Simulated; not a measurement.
# Nb4C8Ni4, PBE: a self-consistent calculation at fixed positions

Program: an electronic-structure code (development build), plane waves with its own PAW datasets. The cell is a known structure type with other elements put in, then strained and with its atoms displaced. It was generated, and needn't be a real material.

## Input

Lengths are in Å, energies in eV and positions fractional. Keys for the starting density, mixing and convergence are left out.

```yaml
crystal:
  lattice:
    - [4.799364, 0.041396, 0.04626]
    - [0.025836, 2.951391, 0.005155]
    - [0.102785, 0.018354, 10.706655]
  atoms:
    - { symbol: Nb, position: [0.03251, 0.224395, 0.166794] }
    - { symbol: Nb, position: [0.494029, 0.739785, 0.672424] }
    - { symbol: Nb, position: [0.525512, 0.217884, 0.33403] }
    - { symbol: Nb, position: [0.984342, 0.733877, 0.827738] }
    - { symbol: C, position: [0.161109, 0.277186, 0.6889] }
    - { symbol: C, position: [0.354136, 0.751526, 0.186497] }
    - { symbol: C, position: [0.625671, 0.251137, 0.81912] }
    - { symbol: C, position: [0.854703, 0.73137, 0.310368] }
    - { symbol: Ni, position: [0.037973, 0.25758, 0.415502] }
    - { symbol: Ni, position: [0.492281, 0.752842, 0.916433] }
    - { symbol: Ni, position: [0.530328, 0.25508, 0.082028] }
    - { symbol: Ni, position: [0.997196, 0.749686, 0.588881] }
    - { symbol: C, position: [0.191612, 0.27339, 0.959601] }
    - { symbol: C, position: [0.313009, 0.782291, 0.46466] }
    - { symbol: C, position: [0.691012, 0.254552, 0.534609] }
    - { symbol: C, position: [0.80732, 0.748264, 0.032332] }
kpoints:
  mp_grid: { grid: [4, 6, 2], shift: [0.0, 0.0, 0.0] }
magnetization:
  spin_polarized: false
scf:
  occupations: { method: cold, width: 0.0773 }
  lower_state_search: "off"
hamiltonian:
  pseudopotentials: { kind: paw }
  xc: pbe
basis:
  ecutwfc: 420
```

## Result

- Free energy: -43568.1250 eV per cell, -2723.0078 eV per atom (its zero depends on the PAW datasets)
- Energy extrapolated to zero smearing: -43568.1256 eV per cell
- Valence electrons: 156
- k-points at the start of the run: 28
- Spin: not polarised

Electrons near each atom are the smooth valence density's integral over a sphere (radii in Å: Nb 1.40, C 1.06, Ni 1.38). The spheres may overlap, only waves up to 11 Å⁻¹ are summed, and the values aren't ionic charges.

| Atom | Electrons |
|---|---|
| Nb 1 | 11.91 |
| Nb 2 | 11.96 |
| Nb 3 | 11.92 |
| Nb 4 | 11.92 |
| C 5 | 3.98 |
| C 6 | 3.93 |
| C 7 | 3.99 |
| C 8 | 3.89 |
| Ni 9 | 18.62 |
| Ni 10 | 18.95 |
| Ni 11 | 18.68 |
| Ni 12 | 18.67 |
| C 13 | 3.71 |
| C 14 | 3.78 |
| C 15 | 3.70 |
| C 16 | 3.76 |

Long-wave Fourier components of the smooth valence density, as its integral over the cell times exp(-iG·r), in electrons:

| h k l | d, Å | Re | Im |
|---|---|---|---|
| 0 0 1 | 10.705 | 0.62 | 1.11 |
| 0 0 2 | 5.353 | 12.3 | 0.27 |
| 1 0 0 | 4.798 | -0.92 | -1.49 |
| 1 0 1 | 4.410 | -34.1 | 3.76 |
| 1 0 -1 | 4.347 | -33.1 | 3.86 |
| 1 0 2 | 3.607 | -0.26 | -1.64 |
| 0 0 3 | 3.568 | 1.85 | -1.30 |
| 1 0 -2 | 3.539 | -2.33 | 1.53 |
| 0 1 0 | 2.951 | -0.20 | 0.18 |
| 1 0 3 | 2.890 | -17.2 | 2.06 |
| 0 1 1 | 2.847 | -39.0 | -2.54 |
| 0 1 -1 | 2.843 | 38.4 | 2.83 |
| 1 0 -3 | 2.837 | -15.7 | 1.26 |
| 0 0 4 | 2.676 | -32.7 | 0.96 |

This state isn't known to be the ground state.
